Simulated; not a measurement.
# Pt6Cu, PBE: a self-consistent calculation at fixed positions

Program: an electronic-structure code (development build), plane waves with its own PAW datasets. The cell is a crystal's, with a point defect. It was generated, and needn't be a real material.

## Input

Lengths are in Å, energies in eV and positions fractional. Keys for the starting density, mixing and convergence are left out.

```yaml
crystal:
  lattice:
    - [-0.00685, 3.799925, 4.049848]
    - [3.908135, 0.027253, 4.015744]
    - [3.977291, 3.834978, -0.041903]
  atoms:
    - { symbol: Pt, position: [0.498097, 0.505917, 0.498133] }
    - { symbol: Pt, position: [0.499726, 0.996851, 0.993558] }
    - { symbol: Pt, position: [0.484098, 0.014097, 0.497065] }
    - { symbol: Pt, position: [0.997804, 0.49506, 0.506819] }
    - { symbol: Pt, position: [0.997946, 0.49944, 0.007822] }
    - { symbol: Pt, position: [0.993509, 0.002282, 0.494722] }
    - { symbol: Cu, position: [0.001348, 0.99946, 0.991591] }
kpoints:
  mp_grid: { grid: [4, 4, 4], shift: [0.0, 0.0, 0.5] }
magnetization:
  spin_polarized: false
scf:
  occupations: { method: fermi_dirac }
  lower_state_search: "off"
hamiltonian:
  pseudopotentials: { kind: paw }
  xc: pbe
basis:
  ecutwfc: 420
```

## Result

- Free energy: -81762.9861 eV per cell, -11680.4266 eV per atom (its zero depends on the PAW datasets)
- Energy extrapolated to zero smearing: -81762.8480 eV per cell
- Valence electrons: 127
- k-points at the start of the run: 32
- Spin: not polarised

Electrons near each atom are the smooth valence density's integral over a sphere (radii in Å: Pt 1.40, Cu 1.40). The spheres may overlap, only waves up to 11 Å⁻¹ are summed, and the values aren't ionic charges.

| Atom | Electrons |
|---|---|
| Pt 1 | 16.92 |
| Pt 2 | 16.91 |
| Pt 3 | 16.91 |
| Pt 4 | 16.95 |
| Pt 5 | 16.90 |
| Pt 6 | 16.99 |
| Cu 7 | 18.40 |

Long-wave Fourier components of the smooth valence density, as its integral over the cell times exp(-iG·r), in electrons:

| h k l | d, Å | Re | Im |
|---|---|---|---|
| 0 0 1 | 4.594 | -11.7 | 0.47 |
| 1 0 0 | 4.538 | 16.7 | -0.80 |
| 1 1 1 | 4.532 | -11.5 | 0.18 |
| 0 1 0 | 4.489 | 16.5 | -1.08 |
| 1 1 0 | 4.053 | -10.6 | -1.34 |
| 0 1 1 | 3.945 | 16.0 | 2.50 |
| 1 0 1 | 3.804 | 15.8 | 0.95 |
| 1 0 -1 | 2.854 | 14.1 | 0.36 |
| 1 2 1 | 2.801 | 14.0 | -2.30 |
| 0 1 -1 | 2.776 | 14.0 | 0.35 |
| 2 1 1 | 2.771 | 14.1 | -0.78 |
| 1 1 2 | 2.760 | -6.01 | 2.04 |
| 1 -1 0 | 2.716 | -5.49 | -0.72 |
| 1 1 -1 | 2.441 | -4.29 | -0.09 |

This state isn't known to be the ground state.
